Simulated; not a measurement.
# P2K6, HSE06: a self-consistent calculation at fixed positions

Program: an electronic-structure code (development build), plane waves with its own PAW datasets. The cell is a known structure type with other elements put in, at an estimated volume. It was generated, and needn't be a real material.

## Input

Lengths are in Å, energies in eV and positions fractional. Keys for the starting density, mixing and convergence are left out.

```yaml
crystal:
  lattice:
    - [5.970881, 0.0, 0.0]
    - [-2.98544, 5.170939, 0.0]
    - [0.0, 0.0, 10.588139]
  atoms:
    - { symbol: P, position: [0.3333, 0.6667, 0.25] }
    - { symbol: P, position: [0.6666, 0.3333, 0.75] }
    - { symbol: K, position: [0.0, 0.0, 0.25] }
    - { symbol: K, position: [0.0, 0.0, 0.75] }
    - { symbol: K, position: [0.3333, 0.6667, 0.583] }
    - { symbol: K, position: [0.6666, 0.3333, 0.083] }
    - { symbol: K, position: [0.3333, 0.6667, 0.917] }
    - { symbol: K, position: [0.6667, 0.3334, 0.417] }
kpoints:
  mp_grid: { grid: [2, 2, 1], shift: [0, 0, 0] }
magnetization:
  spin_polarized: false
scf:
  occupations: { method: fermi_dirac, width: 0.0108 }
hamiltonian:
  pseudopotentials: { kind: paw }
  xc: hse06
basis:
  ecutwfc: 420
```

## Result

The hybrid ran on the mesh above. Its free energy and density were then corrected to a 4×4×2 mesh, by adding the change that a PBE run showed between the two meshes.

- Free energy: -10745.9175 eV per cell, -1343.2397 eV per atom (its zero depends on the PAW datasets)
- Valence electrons: 64
- k-points at the start of the run: 4
- Spin: not polarised

Electrons near each atom are the smooth valence density's integral over a sphere (radii in Å: P 1.39, K 1.40). The spheres may overlap, only waves up to 11 Å⁻¹ are summed, and the values aren't ionic charges.

| Atom | Electrons |
|---|---|
| P 1 | 4.12 |
| P 2 | 4.12 |
| K 3 | 7.83 |
| K 4 | 7.83 |
| K 5 | 7.82 |
| K 6 | 7.81 |
| K 7 | 7.81 |
| K 8 | 7.82 |

Long-wave Fourier components of the smooth valence density, as its integral over the cell times exp(-iG·r), in electrons:

| h k l | d, Å | Re | Im |
|---|---|---|---|
| 0 0 2 | 5.294 | -8.26 | 0.00 |
| 0 1 0 | 5.171 | -4.11 | 0.00 |
| 1 0 0 | 5.171 | -4.11 | 0.00 |
| 1 -1 0 | 5.171 | -4.11 | -0.01 |
| 0 1 1 | 4.646 | -5.26 | 0.00 |
| 0 1 -1 | 4.646 | 5.27 | 0.00 |
| 1 0 1 | 4.646 | 5.26 | 0.00 |
| 1 0 -1 | 4.646 | -5.27 | 0.00 |
| 1 -1 1 | 4.646 | -5.26 | 0.00 |
| 1 -1 -1 | 4.646 | 5.26 | 0.00 |
| 0 1 2 | 3.699 | -15.3 | 0.00 |
| 0 1 -2 | 3.699 | -15.3 | 0.00 |
| 1 0 2 | 3.699 | -15.3 | 0.00 |
| 1 0 -2 | 3.699 | -15.3 | 0.00 |

This state isn't known to be the ground state.
